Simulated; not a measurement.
# YOs2Si2, a composed functional: a self-consistent calculation at fixed positions

Program: an electronic-structure code (development build), plane waves with its own PAW datasets. The cell is strained, with displaced atoms. It was generated, and needn't be a real material.

## Input

Lengths are in Å, energies in eV and positions fractional. Keys for the starting density, mixing and convergence are left out.

```yaml
crystal:
  lattice:
    - [-0.07644, 4.317257, -0.103119]
    - [4.167016, -0.07644, 0.028945]
    - [2.011373, 2.241232, -4.934854]
  atoms:
    - { symbol: "Y", position: [0.025197, 0.017662, 0.986881] }
    - { symbol: Os, position: [0.694236, 0.253944, 0.46193] }
    - { symbol: Os, position: [0.20957, 0.717514, 0.482319] }
    - { symbol: Si, position: [0.393933, 0.332826, 0.266317] }
    - { symbol: Si, position: [0.612524, 0.605721, 0.782649] }
kpoints:
  mp_grid: { grid: [3, 3, 2], shift: [0, 0, 0] }
magnetization:
  spin_polarized: false
scf:
  occupations: { method: gaussian, width: 0.0473 }
hamiltonian:
  pseudopotentials: { kind: paw }
  xc:
    exchange: pbe
    correlation: pbe
    exx: { coeff: 0.159, omega: 0.102 }
basis:
  ecutwfc: 420
```

## Result

The hybrid ran on the mesh above. Its free energy and density were then corrected to a 5×5×4 mesh, by adding the change that a PBE run showed between the two meshes.

- Free energy: -27894.5174 eV per cell, -5578.9035 eV per atom (its zero depends on the PAW datasets)
- Valence electrons: 51
- k-points at the start of the run: 10
- Spin: not polarised

Electrons near each atom are the smooth valence density's integral over a sphere (radii in Å: Y 1.40, Os 1.40, Si 1.40). The spheres may overlap, only waves up to 11 Å⁻¹ are summed, and the values aren't ionic charges.

| Atom | Electrons |
|---|---|
| Y 1 | 8.81 |
| Os 2 | 15.16 |
| Os 3 | 15.03 |
| Si 4 | 4.78 |
| Si 5 | 3.63 |

Long-wave Fourier components of the smooth valence density, as its integral over the cell times exp(-iG·r), in electrons:

| h k l | d, Å | Re | Im |
|---|---|---|---|
| 0 0 1 | 4.893 | -17.1 | -3.92 |
| 1 0 1 | 4.018 | 6.65 | 1.13 |
| 1 0 0 | 3.877 | 2.69 | -1.37 |
| 0 1 0 | 3.850 | 1.67 | -1.49 |
| 0 1 1 | 3.815 | 4.80 | -0.01 |
| 1 -1 0 | 3.050 | -10.4 | -4.73 |
| 1 1 1 | 2.944 | -7.94 | -10.7 |
| 1 0 2 | 2.664 | 3.17 | -2.07 |
| 1 -1 1 | 2.640 | 18.4 | 6.07 |
| 0 1 -1 | 2.584 | 7.79 | -0.74 |
| 0 1 2 | 2.553 | 5.11 | 0.23 |
| 1 1 2 | 2.550 | 15.2 | 9.68 |
| 1 0 -1 | 2.543 | 4.52 | -1.00 |
| 1 -1 -1 | 2.539 | 19.2 | 0.07 |

This state isn't known to be the ground state.
